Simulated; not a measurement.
# Sr6As6, PBE: a self-consistent calculation at fixed positions

Program: an electronic-structure code (development build), plane waves with its own PAW datasets. The cell is disordered. It was generated, and needn't be a real material.

## Input

Lengths are in Å, energies in eV and positions fractional. Keys for the starting density, mixing and convergence are left out.

```yaml
crystal:
  lattice:
    - [6.118286, 0.390269, 0.00924]
    - [-0.47857, 7.564723, -0.259564]
    - [0.626684, -0.88085, 8.522063]
  atoms:
    - { symbol: Sr, position: [0.553457, 0.035037, 0.209023] }
    - { symbol: Sr, position: [0.579503, 0.77881, 0.817265] }
    - { symbol: Sr, position: [0.105993, 0.732549, 0.106032] }
    - { symbol: As, position: [0.332972, 0.923889, 0.520358] }
    - { symbol: As, position: [0.319451, 0.417232, 0.788799] }
    - { symbol: Sr, position: [0.077444, 0.061954, 0.84616] }
    - { symbol: Sr, position: [0.984737, 0.617119, 0.498641] }
    - { symbol: Sr, position: [0.604054, 0.488026, 0.129357] }
    - { symbol: As, position: [0.854728, 0.420236, 0.790991] }
    - { symbol: As, position: [0.071847, 0.210229, 0.520027] }
    - { symbol: As, position: [0.612054, 0.143499, 0.676716] }
    - { symbol: As, position: [0.051893, 0.27897, 0.192079] }
kpoints:
  mp_grid: { grid: [3, 3, 2], shift: [0.5, 0.5, 0.5] }
magnetization:
  spin_polarized: false
scf:
  occupations: { method: fermi_dirac }
  lower_state_search: "off"
hamiltonian:
  pseudopotentials: { kind: paw }
  xc: pbe
basis:
  ecutwfc: 420
```

## Result

- Free energy: -50405.6114 eV per cell, -4200.4676 eV per atom (its zero depends on the PAW datasets)
- Energy extrapolated to zero smearing: -50405.4664 eV per cell
- Valence electrons: 150
- k-points at the start of the run: 9
- Spin: not polarised

Electrons near each atom are the smooth valence density's integral over a sphere (radii in Å: Sr 1.40, As 1.40). The spheres may overlap, only waves up to 11 Å⁻¹ are summed, and the values aren't ionic charges.

| Atom | Electrons |
|---|---|
| Sr 1 | 8.01 |
| Sr 2 | 8.10 |
| Sr 3 | 8.04 |
| As 4 | 13.99 |
| As 5 | 13.85 |
| Sr 6 | 8.10 |
| Sr 7 | 8.03 |
| Sr 8 | 8.04 |
| As 9 | 13.99 |
| As 10 | 13.76 |
| As 11 | 13.85 |
| As 12 | 13.84 |

Long-wave Fourier components of the smooth valence density, as the integral over the cell of the density times exp(-iG·r), in electrons:

| h k l | d, Å | Re | Im |
|---|---|---|---|
| 0 0 1 | 8.485 | -7.25 | 25.5 |
| 0 1 0 | 7.508 | -0.42 | -28.6 |
| 1 0 0 | 6.116 | 10.9 | -11.4 |
| 0 1 -1 | 6.064 | -28.0 | 9.99 |
| 0 1 1 | 5.266 | -10.2 | -0.29 |
| 1 0 1 | 5.131 | -8.40 | -0.43 |
| 1 0 -1 | 4.808 | 2.44 | 20.7 |
| 1 1 0 | 4.766 | -13.8 | -24.3 |
| 1 -1 0 | 4.719 | -16.4 | 7.38 |
| 1 -1 1 | 4.397 | 15.8 | 2.72 |
| 0 0 2 | 4.242 | -18.5 | -16.9 |
| 1 1 -1 | 4.221 | 15.7 | 6.41 |
| 1 1 1 | 4.092 | 4.84 | 10.2 |
| 0 1 -2 | 3.939 | 24.4 | 29.7 |

This state isn't known to be the ground state.
